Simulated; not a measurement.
# O2NaCu, HSE06: a self-consistent calculation at fixed positions

Program: an electronic-structure code (development build), plane waves with its own PAW datasets. The cell is strained, with displaced atoms. It was generated, and needn't be a real material.

## Input

Lengths are in Å, energies in eV and positions fractional. Keys for the starting density, mixing and convergence are left out.

```yaml
crystal:
  lattice:
    - [2.716453, -0.009092, 0.012196]
    - [1.340514, 5.188848, 0.014606]
    - [1.370974, -0.03262, 3.142986]
  atoms:
    - { symbol: O, position: [0.467131, 0.229564, 0.908475] }
    - { symbol: O, position: [0.579323, 0.771104, 0.090209] }
    - { symbol: Na, position: [0.020354, 0.499252, 0.493435] }
    - { symbol: Cu, position: [0.00121, 0.00676, 0.003684] }
kpoints:
  mp_grid: { grid: [3, 1, 2], shift: [0, 0, 0] }
magnetization:
  spin_polarized: false
scf:
  occupations: { method: methfessel_paxton, width: 0.1398 }
hamiltonian:
  pseudopotentials: { kind: paw }
  xc: hse06
basis:
  ecutwfc: 420
```

## Result

The hybrid ran on the mesh above. Its free energy and density were then corrected to a 7×4×6 mesh, by adding the change that a PBE run showed between the two meshes.

- Free energy: -9243.8047 eV per cell, -2310.9512 eV per atom (its zero depends on the PAW datasets)
- Valence electrons: 40
- k-points at the start of the run: 4
- Spin: not polarised

Electrons near each atom are the smooth valence density's integral over a sphere (radii in Å: O 0.95, Na 1.40, Cu 1.40). The spheres may overlap, only waves up to 11 Å⁻¹ are summed, and the values aren't ionic charges.

| Atom | Electrons |
|---|---|
| O 1 | 5.73 |
| O 2 | 5.68 |
| Na 3 | 8.51 |
| Cu 4 | 19.91 |

Long-wave Fourier components of the smooth valence density, as its integral over the cell times exp(-iG·r), in electrons:

| h k l | d, Å | Re | Im |
|---|---|---|---|
| 0 1 0 | 5.193 | 10.5 | -0.75 |
| 0 0 1 | 3.137 | 15.6 | -0.58 |
| 0 1 -1 | 2.694 | 16.4 | -0.48 |
| 0 1 1 | 2.676 | 25.2 | -0.60 |
| 0 2 0 | 2.597 | 11.8 | -1.05 |
| 1 0 1 | 2.436 | 2.33 | 0.77 |
| 1 1 1 | 2.426 | 12.4 | -0.48 |
| 1 0 0 | 2.419 | 11.8 | 0.17 |
| 1 1 0 | 2.415 | 3.40 | 0.62 |
| 1 -1 1 | 2.036 | 21.4 | -1.00 |
| 1 -1 0 | 2.022 | 7.47 | 0.90 |
| 1 2 1 | 2.018 | 8.31 | -1.25 |
| 1 2 0 | 2.016 | 21.8 | -2.45 |
| 0 2 -1 | 2.007 | 0.29 | -0.48 |

This state isn't known to be the ground state.
